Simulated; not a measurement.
# Co4Pb2, r2SCAN: a self-consistent calculation at fixed positions

Program: an electronic-structure code (development build), plane waves with its own PAW datasets. The cell is a known structure type with other elements put in, at an estimated volume. It was generated, and needn't be a real material.

## Input

Lengths are in Å, energies in eV and positions fractional. Keys for the starting density, mixing and convergence are left out.

```yaml
crystal:
  lattice:
    - [0.0, 3.833622, 3.833622]
    - [3.833622, 0.0, 3.833622]
    - [3.833622, 3.833622, 0.0]
  atoms:
    - { symbol: Co, position: [0.625, 0.625, 0.625] }
    - { symbol: Co, position: [0.125, 0.625, 0.625] }
    - { symbol: Co, position: [0.625, 0.625, 0.125] }
    - { symbol: Co, position: [0.625, 0.125, 0.625] }
    - { symbol: Pb, position: [0.0, 0.0, 0.0] }
    - { symbol: Pb, position: [0.25, 0.25, 0.25] }
kpoints:
  mp_grid: { grid: [4, 4, 4], shift: [0.0, 0.0, 0.0] }
magnetization:
  spin_polarized: false
scf:
  occupations: { method: fermi_dirac }
  lower_state_search: "off"
hamiltonian:
  pseudopotentials: { kind: paw }
  xc: r2scan
basis:
  ecutwfc: 500
```

## Result

- Free energy: -44361.1879 eV per cell, -7393.5313 eV per atom (its zero depends on the PAW datasets)
- Energy extrapolated to zero smearing: -44360.9110 eV per cell
- Valence electrons: 96
- k-points at the start of the run: 8
- Spin: not polarised

Electrons near each atom are the smooth valence density's integral over a sphere (radii in Å: Co 1.39, Pb 1.40). The spheres may overlap, only waves up to 11 Å⁻¹ are summed, and the values aren't ionic charges.

| Atom | Electrons |
|---|---|
| Co 1 | 16.34 |
| Co 2 | 16.34 |
| Co 3 | 16.34 |
| Co 4 | 16.34 |
| Pb 5 | 11.94 |
| Pb 6 | 11.94 |

Long-wave Fourier components of the smooth valence density, as its integral over the cell times exp(-iG·r), in electrons:

| h k l | d, Å | Re | Im |
|---|---|---|---|
| 0 0 1 | 4.427 | -10.6 | 10.6 |
| 0 1 0 | 4.427 | -10.6 | 10.6 |
| 1 0 0 | 4.427 | -10.6 | 10.6 |
| 1 1 1 | 4.427 | -10.6 | -10.6 |
| 0 1 -1 | 2.711 | 13.4 | 0.00 |
| 1 0 -1 | 2.711 | 13.4 | 0.00 |
| 1 1 2 | 2.711 | 13.4 | 0.00 |
| 1 2 1 | 2.711 | 13.4 | 0.00 |
| 1 -1 0 | 2.711 | 13.4 | 0.00 |
| 2 1 1 | 2.711 | 13.4 | 0.00 |
| 0 1 2 | 2.312 | 20.6 | 20.6 |
| 0 2 1 | 2.312 | 20.6 | 20.6 |
| 1 0 2 | 2.312 | 20.6 | 20.6 |
| 1 1 -1 | 2.312 | 20.6 | -20.6 |

This state isn't known to be the ground state.
